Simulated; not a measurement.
# Rh3Tm, r2SCAN: a self-consistent calculation at fixed positions

Program: an electronic-structure code (development build), plane waves with its own PAW datasets. The cell is a known structure type with other elements put in, at an estimated volume. It was generated, and needn't be a real material.

## Input

Lengths are in Å, energies in eV and positions fractional. Keys for the starting density, mixing and convergence are left out.

```yaml
crystal:
  lattice:
    - [4.051274, 0.0, 0.0]
    - [0.0, 4.051274, 0.0]
    - [0.0, 0.0, 4.051274]
  atoms:
    - { symbol: Rh, position: [0.0, 0.5, 0.5] }
    - { symbol: Rh, position: [0.5, 0.0, 0.5] }
    - { symbol: Rh, position: [0.5, 0.5, 0.0] }
    - { symbol: Tm, position: [0.0, 0.0, 0.0] }
kpoints:
  mp_grid: { grid: [5, 5, 5], shift: [0.5, 0.5, 0.5] }
magnetization:
  spin_polarized: false
scf:
  occupations: { method: fermi_dirac }
  lower_state_search: standard
hamiltonian:
  pseudopotentials: { kind: paw }
  xc: r2scan
basis:
  ecutwfc: 500
```

## Result

- Free energy: -32169.2602 eV per cell, -8042.3150 eV per atom (its zero depends on the PAW datasets)
- Energy extrapolated to zero smearing: -32169.0542 eV per cell
- Valence electrons: 74
- k-points at the start of the run: 10
- Spin: not polarised

Electrons near each atom are the smooth valence density's integral over a sphere (radii in Å: Rh 1.40, Tm 1.40). The spheres may overlap, only waves up to 11 Å⁻¹ are summed, and the values aren't ionic charges.

| Atom | Electrons |
|---|---|
| Rh 1 | 16.18 |
| Rh 2 | 16.18 |
| Rh 3 | 16.18 |
| Tm 4 | 21.10 |

Long-wave Fourier components of the smooth valence density, as its integral over the cell times exp(-iG·r), in electrons:

| h k l | d, Å | Re | Im |
|---|---|---|---|
| 0 0 1 | 4.051 | 5.16 | 0.00 |
| 0 1 0 | 4.051 | 5.16 | 0.00 |
| 1 0 0 | 4.051 | 5.16 | 0.00 |
| 0 1 1 | 2.865 | 5.00 | 0.00 |
| 0 1 -1 | 2.865 | 5.00 | 0.00 |
| 1 0 1 | 2.865 | 5.00 | 0.00 |
| 1 0 -1 | 2.865 | 5.00 | 0.00 |
| 1 1 0 | 2.865 | 5.00 | 0.00 |
| 1 -1 0 | 2.865 | 5.00 | 0.00 |
| 1 1 1 | 2.339 | 38.1 | 0.00 |
| 1 1 -1 | 2.339 | 38.1 | 0.00 |
| 1 -1 1 | 2.339 | 38.1 | 0.00 |
| 1 -1 -1 | 2.339 | 38.1 | 0.00 |
| 0 0 2 | 2.026 | 32.1 | 0.00 |

This state isn't known to be the ground state.
